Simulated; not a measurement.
# NOH3, r2SCAN: a self-consistent calculation at fixed positions

Program: an electronic-structure code (development build), plane waves with its own PAW datasets. The system is an isolated atom, molecule or cluster in a periodic box.

## Input

Lengths are in Å, energies in eV and positions fractional. Keys for the starting density, mixing and convergence are left out.

```yaml
crystal:
  lattice:
    - [11.211072, 0.0, 0.0]
    - [0.0, 10.875104, 0.0]
    - [0.0, 0.0, 12.137871]
  atoms:
    - { symbol: "N", position: [0.43675655, 0.516144223, 0.514027102], spin: 0.5 }
    - { symbol: O, position: [0.54865929, 0.570683248, 0.484384689], spin: 0.5 }
    - { symbol: H, position: [0.444406512, 0.53488198, 0.599327141] }
    - { symbol: H, position: [0.452060261, 0.429316752, 0.503592527] }
    - { symbol: H, position: [0.56324345, 0.53999277, 0.400672859] }
kpoints:
  mp_grid: { grid: [1, 1, 1], shift: [0.0, 0.0, 0.0] }
magnetization:
  spin_polarized: true
scf:
  occupations: { method: fermi_dirac }
hamiltonian:
  pseudopotentials: { kind: paw }
  xc: r2scan
basis:
  ecutwfc: 500
total_charge: -1
```

## Result

- Free energy: -1000.3723 eV per cell, -200.0745 eV per atom (its zero depends on the PAW datasets)
- Energy extrapolated to zero smearing: -1000.3419 eV per cell
- Valence electrons: 15
- k-points at the start of the run: 1
- Spin: collinear, with every site's spin moment under 0.01 μB

Electrons near each atom are the smooth valence density's integral over a sphere (radii in Å: N 1.02, O 0.95, H 0.66). The spheres may overlap, only waves up to 11 Å⁻¹ are summed, and the values aren't ionic charges.

| Atom | Electrons |
|---|---|
| N 1 | 5.46 |
| O 2 | 5.84 |
| H 3 | 0.90 |
| H 4 | 1.08 |
| H 5 | 0.81 |

Long-wave Fourier components of the smooth valence density, as its integral over the cell times exp(-iG·r), in electrons:

| h k l | d, Å | Re | Im |
|---|---|---|---|
| 0 0 1 | 12.138 | -13.4 | -0.20 |
| 1 0 0 | 11.211 | -12.8 | -0.33 |
| 0 1 0 | 10.875 | -12.9 | 3.14 |
| 1 0 1 | 8.236 | 12.8 | 0.51 |
| 1 0 -1 | 8.236 | 11.5 | 0.19 |
| 0 1 1 | 8.100 | 12.4 | -2.93 |
| 0 1 -1 | 8.100 | 12.0 | -3.13 |
| 1 1 0 | 7.806 | 11.0 | -2.42 |
| 1 -1 0 | 7.806 | 12.3 | 3.38 |
| 1 1 1 | 6.565 | -11.2 | 2.37 |
| 1 1 -1 | 6.565 | -9.60 | 2.24 |
| 1 -1 1 | 6.565 | -12.1 | -3.49 |
| 1 -1 -1 | 6.565 | -11.3 | -3.04 |
| 0 0 2 | 6.069 | 11.5 | 0.25 |

This state isn't known to be the ground state.
